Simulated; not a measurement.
# Sr2B4Ir4, r2SCAN: a self-consistent calculation at fixed positions

Program: an electronic-structure code (development build), plane waves with its own PAW datasets. The cell is a slab in vacuum. It was generated, and needn't be a real material.

## Input

Lengths are in Å, energies in eV and positions fractional. Keys for the starting density, mixing and convergence are left out.

```yaml
crystal:
  lattice:
    - [6.228578, 0.0, 0.0]
    - [-1.6698, 5.541775, 0.0]
    - [0.0, 0.0, 20.61588671]
  atoms:
    - { symbol: Sr, position: [0.927083, 0.119301, 0.44331413] }
    - { symbol: Sr, position: [0.323431, 0.735041, 0.49761001] }
    - { symbol: B, position: [0.667841, 0.099118, 0.58769661] }
    - { symbol: B, position: [0.802065, 0.637563, 0.51165107] }
    - { symbol: B, position: [0.214389, 0.261272, 0.56252115] }
    - { symbol: B, position: [0.442328, 0.234343, 0.42638978] }
    - { symbol: Ir, position: [0.511494, 0.285328, 0.52757749] }
    - { symbol: Ir, position: [0.951502, 0.427664, 0.57703603] }
    - { symbol: Ir, position: [0.739144, 0.571694, 0.41230339] }
    - { symbol: Ir, position: [0.932046, 0.911238, 0.57339704] }
kpoints:
  mp_grid: { grid: [3, 3, 1], shift: [0.5, 0.0, 0.0] }
magnetization:
  spin_polarized: false
scf:
  occupations: { method: fermi_dirac }
  lower_state_search: "off"
hamiltonian:
  pseudopotentials: { kind: paw }
  xc: r2scan
efield:
  axis: 3
  dipole_correction: true
basis:
  ecutwfc: 500
```

## Result

- Free energy: -55527.6383 eV per cell, -5552.7638 eV per atom (its zero depends on the PAW datasets)
- Energy extrapolated to zero smearing: -55527.5598 eV per cell
- Valence electrons: 100
- k-points at the start of the run: 5
- Spin: not polarised

Electrons near each atom are the smooth valence density's integral over a sphere (radii in Å: Sr 1.40, B 1.15, Ir 1.40). The spheres may overlap, only waves up to 11 Å⁻¹ are summed, and the values aren't ionic charges.

| Atom | Electrons |
|---|---|
| Sr 1 | 8.06 |
| Sr 2 | 8.05 |
| B 3 | 2.68 |
| B 4 | 3.07 |
| B 5 | 2.95 |
| B 6 | 2.47 |
| Ir 7 | 16.36 |
| Ir 8 | 16.06 |
| Ir 9 | 15.92 |
| Ir 10 | 16.06 |

Long-wave Fourier components of the smooth valence density, as its integral over the cell times exp(-iG·r), in electrons:

| h k l | d, Å | Re | Im |
|---|---|---|---|
| 0 0 1 | 20.616 | -90.5 | 7.46 |
| 0 0 2 | 10.308 | 65.3 | -13.7 |
| 0 0 3 | 6.872 | -32.7 | 17.8 |
| 1 0 0 | 5.964 | 13.0 | 23.9 |
| 1 0 1 | 5.729 | -7.27 | -11.4 |
| 1 0 -1 | 5.729 | -13.3 | -28.9 |
| 0 1 0 | 5.542 | -11.7 | -8.35 |
| 0 1 1 | 5.352 | 14.0 | 12.5 |
| 0 1 -1 | 5.352 | 6.05 | 3.70 |
| 1 0 2 | 5.162 | -1.93 | -4.22 |
| 1 0 -2 | 5.162 | 7.69 | 24.6 |
| 0 0 4 | 5.154 | 2.46 | -19.2 |
| 0 1 2 | 4.881 | -12.6 | -14.2 |
| 0 1 -2 | 4.881 | 1.08 | -0.46 |

This state isn't known to be the ground state.
